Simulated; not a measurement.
# Ag4O4, a composed functional: a self-consistent calculation at fixed positions

Program: an electronic-structure code (development build), plane waves with its own PAW datasets. The cell is strained, with displaced atoms. It was generated, and needn't be a real material.

## Input

Lengths are in Å, energies in eV and positions fractional. Keys for the starting density, mixing and convergence are left out.

```yaml
crystal:
  lattice:
    - [5.748326, -0.170106, -0.073453]
    - [-0.101098, 3.489595, 0.058626]
    - [-1.688886, 0.13637, 5.410461]
  atoms:
    - { symbol: Ag, position: [0.026056, 0.987339, 0.042119] }
    - { symbol: Ag, position: [0.015055, 0.489879, 0.509717] }
    - { symbol: Ag, position: [0.53027, 0.028409, 0.517536] }
    - { symbol: Ag, position: [0.491695, 0.472692, 0.041675] }
    - { symbol: O, position: [0.283537, 0.364637, 0.216993] }
    - { symbol: O, position: [0.673234, 0.848762, 0.236722] }
    - { symbol: O, position: [0.703561, 0.6812, 0.752366] }
    - { symbol: O, position: [0.286083, 0.187201, 0.755282] }
kpoints:
  mp_grid: { grid: [4, 5, 4], shift: [0.0, 0.5, 0.0] }
magnetization:
  spin_polarized: false
scf:
  occupations: { method: fermi_dirac }
  lower_state_search: "off"
hamiltonian:
  pseudopotentials: { kind: paw }
  xc: { exchange: { b88: 0.26, rpbe: 0.74 }, correlation: pbe }
basis:
  ecutwfc: 420
```

## Result

- Free energy: -32668.9114 eV per cell, -4083.6139 eV per atom (its zero depends on the PAW datasets)
- Energy extrapolated to zero smearing: -32668.8792 eV per cell
- Valence electrons: 100
- k-points at the start of the run: 42
- Spin: not polarised

Electrons near each atom are the smooth valence density's integral over a sphere (radii in Å: Ag 1.40, O 0.95). The spheres may overlap, only waves up to 11 Å⁻¹ are summed, and the values aren't ionic charges.

| Atom | Electrons |
|---|---|
| Ag 1 | 18.08 |
| Ag 2 | 17.96 |
| Ag 3 | 18.35 |
| Ag 4 | 19.02 |
| O 5 | 5.74 |
| O 6 | 5.64 |
| O 7 | 5.59 |
| O 8 | 5.59 |

Long-wave Fourier components of the smooth valence density, as its integral over the cell times exp(-iG·r), in electrons:

| h k l | d, Å | Re | Im |
|---|---|---|---|
| 1 0 0 | 5.461 | -6.33 | -2.60 |
| 0 0 1 | 5.386 | 0.80 | -5.55 |
| 1 0 -1 | 4.612 | 0.45 | -5.53 |
| 0 1 0 | 3.484 | -0.51 | -4.31 |
| 1 0 1 | 3.352 | -2.04 | -4.70 |
| 1 -1 0 | 3.000 | 13.3 | 0.53 |
| 0 1 1 | 2.969 | 0.72 | 2.05 |
| 0 1 -1 | 2.883 | -0.08 | 0.85 |
| 1 1 0 | 2.878 | -13.7 | 6.88 |
| 1 -1 -1 | 2.873 | 40.5 | 0.50 |
| 2 0 -1 | 2.810 | -0.14 | 9.48 |
| 1 0 -2 | 2.780 | 6.98 | -2.62 |
| 2 0 0 | 2.731 | 31.7 | -11.3 |
| 1 1 -1 | 2.695 | 36.1 | 6.17 |

This state isn't known to be the ground state.
